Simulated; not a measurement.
# H2Ga4BSc2C2, a composed functional: a self-consistent calculation at fixed positions

Program: an electronic-structure code (development build), plane waves with its own PAW datasets. The cell is a stack of two films. It was generated, and needn't be a real material.

## Input

Lengths are in Å, energies in eV and positions fractional. Keys for the starting density, mixing and convergence are left out.

```yaml
crystal:
  lattice:
    - [3.443805, 0.006232, 0.054915]
    - [0.006232, 3.569766, -0.008306]
    - [0.193123, -0.02921, 12.480683]
  atoms:
    - { symbol: H, position: [0.571092, 0.752116, 0.145103] }
    - { symbol: H, position: [0.571768, 0.241212, 0.429714] }
    - { symbol: Ga, position: [0.063012, 0.245745, 0.049689] }
    - { symbol: Ga, position: [0.07762, 0.739943, 0.333768] }
    - { symbol: Ga, position: [0.086581, 0.240947, 0.240429] }
    - { symbol: Ga, position: [0.07033, 0.749078, 0.526486] }
    - { symbol: B, position: [0.882838, 0.791989, 0.787363] }
    - { symbol: Sc, position: [0.386815, 0.295689, 0.910526] }
    - { symbol: Sc, position: [0.37963, 0.297655, 0.668279] }
    - { symbol: C, position: [0.872211, 0.784149, 0.679389] }
    - { symbol: C, position: [0.888163, 0.80128, 0.895911] }
kpoints:
  mp_grid: { grid: [5, 5, 2], shift: [0.0, 0.0, 0.0] }
magnetization:
  spin_polarized: false
scf:
  occupations: { method: fermi_dirac, width: 0.0295 }
  lower_state_search: "off"
hamiltonian:
  pseudopotentials: { kind: paw }
  xc:
    exchange: { pbe: { weight: 1.0, kappa: 0.651, mu: 0.2168 } }
    correlation: { pbe: { weight: 1.0, beta: 0.069 } }
basis:
  ecutwfc: 420
```

## Result

- Free energy: -20060.8591 eV per cell, -1823.7145 eV per atom (its zero depends on the PAW datasets)
- Energy extrapolated to zero smearing: -20060.8552 eV per cell
- Valence electrons: 87
- k-points at the start of the run: 26
- Spin: not polarised

Electrons near each atom are the smooth valence density's integral over a sphere (radii in Å: H 0.66, Ga 1.40, B 1.15, Sc 1.40, C 1.06). The spheres may overlap, only waves up to 11 Å⁻¹ are summed, and the values aren't ionic charges.

| Atom | Electrons |
|---|---|
| H 1 | 0.50 |
| H 2 | 0.49 |
| Ga 3 | 12.31 |
| Ga 4 | 12.43 |
| Ga 5 | 12.44 |
| Ga 6 | 12.17 |
| B 7 | 4.14 |
| Sc 8 | 10.03 |
| Sc 9 | 9.60 |
| C 10 | 4.16 |
| C 11 | 4.00 |

Long-wave Fourier components of the smooth valence density, as its integral over the cell times exp(-iG·r), in electrons:

| h k l | d, Å | Re | Im |
|---|---|---|---|
| 0 0 1 | 12.476 | -0.47 | -3.08 |
| 0 0 2 | 6.238 | -0.79 | 0.20 |
| 0 0 3 | 4.159 | 12.3 | 14.0 |
| 0 1 0 | 3.570 | -2.06 | -6.69 |
| 1 0 0 | 3.442 | 28.2 | -21.5 |
| 0 1 -1 | 3.436 | 2.25 | -22.8 |
| 0 1 1 | 3.428 | -1.29 | -25.8 |
| 1 0 1 | 3.346 | -10.9 | -17.4 |
| 1 0 -1 | 3.292 | 1.67 | 20.7 |
| 0 0 4 | 3.119 | 4.74 | -5.59 |
| 0 1 -2 | 3.105 | 10.5 | 3.57 |
| 0 1 2 | 3.092 | -11.3 | 3.26 |
| 1 0 2 | 3.055 | 0.65 | -1.60 |
| 1 0 -2 | 2.975 | 2.00 | -0.01 |

This state isn't known to be the ground state.
